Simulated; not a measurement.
# K2I2, PBE: a self-consistent calculation at fixed positions

Program: an electronic-structure code (development build), plane waves with its own PAW datasets. The cell is strained, with displaced atoms. It was generated, and needn't be a real material.

## Input

Lengths are in Å, energies in eV and positions fractional. Keys for the starting density, mixing and convergence are left out.

```yaml
crystal:
  lattice:
    - [-7.251488, 3.599834, 3.627213]
    - [3.532865, -0.093325, 3.534782]
    - [3.539354, 3.526868, -0.099814]
  atoms:
    - { symbol: K, position: [0.996423, 0.000464, 0.973848] }
    - { symbol: K, position: [0.527293, 0.413796, 0.561202] }
    - { symbol: I, position: [0.234569, 0.794067, 0.700014] }
    - { symbol: I, position: [0.733132, 0.259197, 0.225618] }
kpoints:
  mp_grid: { grid: [2, 4, 4], shift: [0.0, 0.0, 0.5] }
magnetization:
  spin_polarized: false
scf:
  occupations: { method: fermi_dirac }
  lower_state_search: "off"
hamiltonian:
  pseudopotentials: { kind: paw }
  xc: pbe
basis:
  ecutwfc: 420
```

## Result

- Free energy: -18107.1288 eV per cell, -4526.7822 eV per atom (its zero depends on the PAW datasets)
- Energy extrapolated to zero smearing: -18107.1288 eV per cell
- Valence electrons: 52
- k-points at the start of the run: 16
- Spin: not polarised

Electrons near each atom are the smooth valence density's integral over a sphere (radii in Å: K 1.40, I 1.40). The spheres may overlap, only waves up to 11 Å⁻¹ are summed, and the values aren't ionic charges.

| Atom | Electrons |
|---|---|
| K 1 | 7.81 |
| K 2 | 7.84 |
| I 3 | 15.14 |
| I 4 | 15.17 |

Long-wave Fourier components of the smooth valence density, as its integral over the cell times exp(-iG·r), in electrons:

| h k l | d, Å | Re | Im |
|---|---|---|---|
| 1 0 0 | 8.318 | -0.02 | 1.49 |
| 0 1 0 | 4.329 | 3.75 | -3.84 |
| 0 0 1 | 4.322 | -1.66 | 2.99 |
| 1 -1 -1 | 4.245 | -0.36 | 1.16 |
| 1 0 -1 | 4.175 | -12.8 | 3.82 |
| 1 -1 0 | 4.165 | -13.4 | -10.8 |
| 2 0 0 | 4.159 | -12.8 | -7.03 |
| 0 1 1 | 4.022 | -12.7 | 0.32 |
| 1 1 0 | 3.581 | 34.3 | 0.68 |
| 2 -1 -1 | 3.579 | 33.9 | -0.26 |
| 1 0 1 | 3.567 | 32.5 | 5.66 |
| 2 0 -1 | 3.331 | 1.94 | -0.96 |
| 2 -1 0 | 3.318 | -0.05 | 3.73 |
| 1 1 1 | 3.210 | 0.63 | 1.17 |

This state isn't known to be the ground state.
